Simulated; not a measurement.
# O6Tl6SrNC2, PBE: a self-consistent calculation at fixed positions

Program: an electronic-structure code (development build), plane waves with its own PAW datasets. The cell is a crystal's, with a point defect. It was generated, and needn't be a real material.

## Input

Lengths are in Å, energies in eV and positions fractional. Keys for the starting density, mixing and convergence are left out.

```yaml
crystal:
  lattice:
    - [3.923153, 6.57044, -0.116643]
    - [-3.664028, 6.479668, -0.09501]
    - [-0.017482, -0.099984, 6.244147]
  atoms:
    - { symbol: O, position: [0.689505, 0.486497, 0.261189] }
    - { symbol: O, position: [0.308124, 0.487846, 0.743704] }
    - { symbol: O, position: [0.799417, 0.170485, 0.23388] }
    - { symbol: O, position: [0.210236, 0.847816, 0.757289] }
    - { symbol: O, position: [0.004544, 0.320445, 0.245246] }
    - { symbol: O, position: [0.991287, 0.69261, 0.745551] }
    - { symbol: Tl, position: [0.27542, 0.911868, 0.26459] }
    - { symbol: Tl, position: [0.751948, 0.101832, 0.735091] }
    - { symbol: Tl, position: [0.847922, 0.749291, 0.273303] }
    - { symbol: Tl, position: [0.149472, 0.270354, 0.744331] }
    - { symbol: Sr, position: [0.478544, 0.017942, 0.02159] }
    - { symbol: "N", position: [0.52056, 0.997419, 0.49857] }
    - { symbol: C, position: [0.823471, 0.311252, 0.252776] }
    - { symbol: C, position: [0.180423, 0.665249, 0.732569] }
    - { symbol: Tl, position: [0.428103, 0.341372, 0.245894] }
    - { symbol: Tl, position: [0.60622, 0.647104, 0.756669] }
kpoints:
  mp_grid: { grid: [3, 3, 3], shift: [0.5, 0.5, 0.5] }
magnetization:
  spin_polarized: false
scf:
  occupations: { method: fermi_dirac }
  lower_state_search: "off"
hamiltonian:
  pseudopotentials: { kind: paw }
  xc: pbe
basis:
  ecutwfc: 420
```

## Result

- Free energy: -76489.6410 eV per cell, -4780.6026 eV per atom (its zero depends on the PAW datasets)
- Energy extrapolated to zero smearing: -76489.5856 eV per cell
- Valence electrons: 137
- k-points at the start of the run: 14
- Spin: not polarised

Electrons near each atom are the smooth valence density's integral over a sphere (radii in Å: O 0.95, Tl 1.40, Sr 1.40, N 1.02, C 1.06). The spheres may overlap, only waves up to 11 Å⁻¹ are summed, and the values aren't ionic charges.

| Atom | Electrons |
|---|---|
| O 1 | 6.07 |
| O 2 | 6.06 |
| O 3 | 6.15 |
| O 4 | 5.63 |
| O 5 | 5.72 |
| O 6 | 5.79 |
| Tl 7 | 11.26 |
| Tl 8 | 11.19 |
| Tl 9 | 11.19 |
| Tl 10 | 11.21 |
| Sr 11 | 8.38 |
| N 12 | 4.45 |
| C 13 | 6.58 |
| C 14 | 5.52 |
| Tl 15 | 11.28 |
| Tl 16 | 11.19 |

Long-wave Fourier components of the smooth valence density, as its integral over the cell times exp(-iG·r), in electrons:

| h k l | d, Å | Re | Im |
|---|---|---|---|
| 1 0 0 | 6.648 | -6.80 | 1.78 |
| 1 1 0 | 6.521 | -5.21 | -0.42 |
| 0 1 0 | 6.467 | 4.22 | -3.26 |
| 0 0 1 | 6.242 | -0.20 | -1.05 |
| 1 0 -1 | 4.598 | -14.4 | -5.46 |
| 1 1 -1 | 4.583 | 7.11 | -1.74 |
| 0 1 -1 | 4.518 | 11.6 | 0.11 |
| 1 0 1 | 4.504 | 7.91 | 1.63 |
| 0 1 1 | 4.465 | -8.65 | -4.85 |
| 1 1 1 | 4.438 | -9.66 | -1.61 |
| 2 1 0 | 3.824 | -5.27 | 3.50 |
| 1 -1 0 | 3.792 | -3.31 | -2.01 |
| 1 2 0 | 3.721 | 2.73 | -3.04 |
| 2 0 0 | 3.324 | -12.9 | 2.23 |

This state isn't known to be the ground state.
